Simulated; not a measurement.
# Zn4Sr2Sb4, PBE: a self-consistent calculation at fixed positions

Program: an electronic-structure code (development build), plane waves with its own PAW datasets. The cell is strained, with displaced atoms. It was generated, and needn't be a real material.

## Input

Lengths are in Å, energies in eV and positions fractional. Keys for the starting density, mixing and convergence are left out.

```yaml
crystal:
  lattice:
    - [6.746831, 3.82309, 0.012804]
    - [-2.265826, 3.852332, -0.018115]
    - [0.026508, -0.020562, 7.750392]
  atoms:
    - { symbol: Zn, position: [0.17538, 0.494089, 0.609078] }
    - { symbol: Zn, position: [0.642213, 0.027871, 0.63987] }
    - { symbol: Zn, position: [0.335563, 0.030196, 0.379409] }
    - { symbol: Zn, position: [0.865072, 0.48841, 0.392702] }
    - { symbol: Sr, position: [0.02142, 0.071271, 0.016945] }
    - { symbol: Sr, position: [0.494172, 0.486881, 0.999376] }
    - { symbol: Sb, position: [0.180429, 0.507348, 0.275632] }
    - { symbol: Sb, position: [0.657343, 0.020437, 0.286169] }
    - { symbol: Sb, position: [0.364306, 0.002033, 0.729999] }
    - { symbol: Sb, position: [0.817479, 0.511609, 0.725289] }
kpoints:
  mp_grid: { grid: [3, 4, 3], shift: [0.5, 0.0, 0.0] }
magnetization:
  spin_polarized: false
scf:
  occupations: { method: fermi_dirac }
  lower_state_search: "off"
hamiltonian:
  pseudopotentials: { kind: paw }
  xc: pbe
basis:
  ecutwfc: 420
```

## Result

- Free energy: -46305.7444 eV per cell, -4630.5744 eV per atom (its zero depends on the PAW datasets)
- Energy extrapolated to zero smearing: -46305.7249 eV per cell
- Valence electrons: 128
- k-points at the start of the run: 19
- Spin: not polarised

Electrons near each atom are the smooth valence density's integral over a sphere (radii in Å: Zn 1.40, Sr 1.40, Sb 1.40). The spheres may overlap, only waves up to 11 Å⁻¹ are summed, and the values aren't ionic charges.

| Atom | Electrons |
|---|---|
| Zn 1 | 11.15 |
| Zn 2 | 11.52 |
| Zn 3 | 11.31 |
| Zn 4 | 11.21 |
| Sr 5 | 8.02 |
| Sr 6 | 8.07 |
| Sb 7 | 13.38 |
| Sb 8 | 13.23 |
| Sb 9 | 13.37 |
| Sb 10 | 13.25 |

Long-wave Fourier components of the smooth valence density, as its integral over the cell times exp(-iG·r), in electrons:

| h k l | d, Å | Re | Im |
|---|---|---|---|
| 1 0 0 | 7.754 | -5.51 | -2.68 |
| 0 0 1 | 7.750 | -24.8 | 0.41 |
| 1 0 1 | 5.490 | -4.85 | -5.10 |
| 1 0 -1 | 5.473 | 4.48 | 5.16 |
| 0 1 0 | 4.469 | -1.01 | -8.42 |
| 1 -1 0 | 3.899 | -32.3 | 0.26 |
| 0 1 -1 | 3.885 | 2.97 | -0.19 |
| 2 0 0 | 3.877 | -21.4 | 0.30 |
| 0 0 2 | 3.875 | -26.1 | 1.05 |
| 0 1 1 | 3.858 | -0.90 | 0.62 |
| 1 1 0 | 3.845 | -31.4 | 1.55 |
| 1 -1 1 | 3.495 | 42.2 | 0.74 |
| 2 0 1 | 3.472 | 11.6 | -1.06 |
| 1 -1 -1 | 3.471 | 15.1 | 2.56 |

This state isn't known to be the ground state.
